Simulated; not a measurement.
# NH3, r2SCAN: a self-consistent calculation at fixed positions

Program: an electronic-structure code (development build), plane waves with its own PAW datasets. The system is an isolated atom, molecule or cluster in a periodic box.

## Input

Lengths are in Å, energies in eV and positions fractional. Keys for the starting density, mixing and convergence are left out.

```yaml
crystal:
  lattice:
    - [11.073752, 0.0, 0.0]
    - [0.0, 11.815505, 0.0]
    - [0.0, 0.0, 11.907501]
  atoms:
    - { symbol: "N", position: [0.4674, 0.49109523, 0.489247051] }
    - { symbol: H, position: [0.491890879, 0.520166606, 0.565326806] }
    - { symbol: H, position: [0.482864398, 0.561942392, 0.434673194] }
    - { symbol: H, position: [0.5326, 0.438057608, 0.460759761] }
kpoints:
  mp_grid: { grid: [1, 1, 1], shift: [0.0, 0.0, 0.0] }
magnetization:
  spin_polarized: false
scf:
  occupations: { method: fixed }
  lower_state_search: "off"
hamiltonian:
  pseudopotentials: { kind: paw }
  xc: r2scan
basis:
  ecutwfc: 500
```

## Result

- Free energy: -433.5606 eV per cell, -108.3902 eV per atom (its zero depends on the PAW datasets)
- Valence electrons: 8
- k-points at the start of the run: 1
- Spin: not polarised

Electrons near each atom are the smooth valence density's integral over a sphere (radii in Å: N 1.02, H 0.66). The spheres may overlap, only waves up to 11 Å⁻¹ are summed, and the values aren't ionic charges.

| Atom | Electrons |
|---|---|
| N 1 | 5.41 |
| H 2 | 0.99 |
| H 3 | 0.87 |
| H 4 | 0.97 |

Long-wave Fourier components of the smooth valence density, as its integral over the cell times exp(-iG·r), in electrons:

| h k l | d, Å | Re | Im |
|---|---|---|---|
| 0 0 1 | 11.908 | -7.62 | -0.56 |
| 0 1 0 | 11.816 | -7.64 | -0.21 |
| 1 0 0 | 11.074 | -7.56 | -1.10 |
| 0 1 1 | 8.387 | 7.27 | 0.74 |
| 0 1 -1 | 8.387 | 7.29 | -0.29 |
| 1 0 1 | 8.109 | 7.14 | 1.59 |
| 1 0 -1 | 8.109 | 7.27 | 0.53 |
| 1 1 0 | 8.080 | 7.22 | 1.26 |
| 1 -1 0 | 8.080 | 7.22 | 0.87 |
| 1 1 1 | 6.686 | -6.81 | -1.73 |
| 1 1 -1 | 6.686 | -6.95 | -0.73 |
| 1 -1 1 | 6.686 | -6.84 | -1.29 |
| 1 -1 -1 | 6.686 | -6.94 | -0.35 |
| 0 0 2 | 5.954 | 6.59 | 1.02 |

This state isn't known to be the ground state.
